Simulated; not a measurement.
# TmCd3, a composed functional: a self-consistent calculation at fixed positions

Program: an electronic-structure code (development build), plane waves with its own PAW datasets. The cell is a known structure type with other elements put in, at an estimated volume. It was generated, and needn't be a real material.

## Input

Lengths are in Å, energies in eV and positions fractional. Keys for the starting density, mixing and convergence are left out.

```yaml
crystal:
  lattice:
    - [4.373758, 0.0, 0.0]
    - [0.0, 4.373758, 0.0]
    - [0.0, 0.0, 4.373758]
  atoms:
    - { symbol: Tm, position: [0.0, 0.0, 0.0] }
    - { symbol: Cd, position: [0.0, 0.5, 0.5] }
    - { symbol: Cd, position: [0.5, 0.0, 0.5] }
    - { symbol: Cd, position: [0.5, 0.5, 0.0] }
kpoints:
  mp_grid: { grid: [3, 3, 3], shift: [0, 0, 0] }
magnetization:
  spin_polarized: false
scf:
  occupations: { method: fermi_dirac }
hamiltonian:
  pseudopotentials: { kind: paw }
  xc:
    exchange: pbe
    correlation: pbe
    exx: [{ coeff: 0.211, omega: 1.049 }, { coeff: 0.101 }]
basis:
  ecutwfc: 420
```

## Result

The hybrid ran on the mesh above. Its free energy and density were then corrected to a 4×4×4 mesh, by adding the change that a PBE run showed between the two meshes.

- Free energy: -37679.9575 eV per cell, -9419.9894 eV per atom (its zero depends on the PAW datasets)
- Valence electrons: 83
- Spin: not polarised

Electrons near each atom are the smooth valence density's integral over a sphere (radii in Å: Tm 1.40, Cd 1.40). The spheres may overlap, only waves up to 11 Å⁻¹ are summed, and the values aren't ionic charges.

| Atom | Electrons |
|---|---|
| Tm 1 | 20.89 |
| Cd 2 | 18.87 |
| Cd 3 | 18.87 |
| Cd 4 | 18.87 |

Long-wave Fourier components of the smooth valence density, as the integral over the cell of the density times exp(-iG·r), in electrons:

| h k l | d, Å | Re | Im |
|---|---|---|---|
| 0 0 1 | 4.374 | 2.38 | 0.00 |
| 0 1 0 | 4.374 | 2.38 | 0.00 |
| 1 0 0 | 4.374 | 2.38 | 0.00 |
| 0 1 1 | 3.093 | 2.20 | 0.00 |
| 0 1 -1 | 3.093 | 2.22 | 0.00 |
| 1 0 1 | 3.093 | 2.22 | 0.00 |
| 1 0 -1 | 3.093 | 2.20 | 0.00 |
| 1 1 0 | 3.093 | 2.22 | 0.00 |
| 1 -1 0 | 3.093 | 2.20 | 0.00 |
| 1 1 1 | 2.525 | 49.3 | 0.00 |
| 1 1 -1 | 2.525 | 49.3 | 0.00 |
| 1 -1 1 | 2.525 | 49.3 | 0.00 |
| 1 -1 -1 | 2.525 | 49.4 | 0.00 |
| 0 0 2 | 2.187 | 43.3 | 0.00 |

This state isn't known to be the ground state. Spin polarisation was switched off, and a magnetic state may lie much lower.
